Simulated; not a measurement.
# Tl4Ca2Rh8, r2SCAN: a self-consistent calculation at fixed positions

Program: an electronic-structure code (development build), plane waves with its own PAW datasets. The cell is a known structure type with other elements put in, at an estimated volume. It was generated, and needn't be a real material.

## Input

Lengths are in Å, energies in eV and positions fractional. Keys for the starting density, mixing and convergence are left out.

```yaml
crystal:
  lattice:
    - [3.509644, 0.0, 0.0]
    - [1.754822, -5.816162, 0.0]
    - [0.0, 0.0, -11.059257]
  atoms:
    - { symbol: Tl, position: [0.3652, 0.2696, 0.9275] }
    - { symbol: Tl, position: [0.6348, 0.7304, 0.4275] }
    - { symbol: Tl, position: [0.6348, 0.7304, 0.0725] }
    - { symbol: Tl, position: [0.3652, 0.2696, 0.5725] }
    - { symbol: Ca, position: [0.1076, 0.7848, 0.75] }
    - { symbol: Ca, position: [0.8924, 0.2152, 0.25] }
    - { symbol: Rh, position: [0.287, 0.426, 0.372] }
    - { symbol: Rh, position: [0.713, 0.574, 0.872] }
    - { symbol: Rh, position: [0.713, 0.574, 0.628] }
    - { symbol: Rh, position: [0.287, 0.426, 0.128] }
    - { symbol: Rh, position: [0.0, 0.0, 0.0] }
    - { symbol: Rh, position: [0.0, 0.0, 0.5] }
    - { symbol: Rh, position: [0.461, 0.078, 0.75] }
    - { symbol: Rh, position: [0.539, 0.922, 0.25] }
kpoints:
  mp_grid: { grid: [5, 3, 2], shift: [0.0, 0.0, 0.0] }
magnetization:
  spin_polarized: false
scf:
  occupations: { method: fermi_dirac, width: 0.1323 }
  lower_state_search: "off"
hamiltonian:
  pseudopotentials: { kind: paw }
  xc: r2scan
basis:
  ecutwfc: 500
```

## Result

- Free energy: -100784.6538 eV per cell, -7198.9038 eV per atom (its zero depends on the PAW datasets)
- Energy extrapolated to zero smearing: -100784.3966 eV per cell
- Valence electrons: 208
- k-points at the start of the run: 16
- Spin: not polarised

Electrons near each atom are the smooth valence density's integral over a sphere (radii in Å: Tl 1.40, Ca 1.40, Rh 1.40). The spheres may overlap, only waves up to 11 Å⁻¹ are summed, and the values aren't ionic charges.

| Atom | Electrons |
|---|---|
| Tl 1 | 12.12 |
| Tl 2 | 12.12 |
| Tl 3 | 12.12 |
| Tl 4 | 12.12 |
| Ca 5 | 9.31 |
| Ca 6 | 9.31 |
| Rh 7 | 16.62 |
| Rh 8 | 16.62 |
| Rh 9 | 16.62 |
| Rh 10 | 16.62 |
| Rh 11 | 16.58 |
| Rh 12 | 16.58 |
| Rh 13 | 16.86 |
| Rh 14 | 16.86 |

Long-wave Fourier components of the smooth valence density, as its integral over the cell times exp(-iG·r), in electrons:

| h k l | d, Å | Re | Im |
|---|---|---|---|
| 0 1 0 | 5.816 | 1.18 | 0.00 |
| 0 0 2 | 5.530 | 7.22 | 0.00 |
| 0 1 1 | 5.148 | -2.69 | 0.00 |
| 0 1 -1 | 5.148 | 2.69 | 0.00 |
| 0 1 2 | 4.008 | -0.98 | 0.00 |
| 0 1 -2 | 4.008 | -0.98 | 0.00 |
| 1 0 0 | 3.360 | -20.9 | 0.00 |
| 1 1 0 | 3.360 | -20.9 | 0.00 |
| 1 0 1 | 3.215 | -9.14 | 0.00 |
| 1 0 -1 | 3.215 | 9.14 | 0.00 |
| 1 1 1 | 3.215 | 9.14 | 0.00 |
| 1 1 -1 | 3.215 | -9.14 | 0.00 |
| 0 1 3 | 3.114 | 15.4 | 0.00 |
| 0 1 -3 | 3.114 | -15.4 | 0.00 |

This state isn't known to be the ground state.
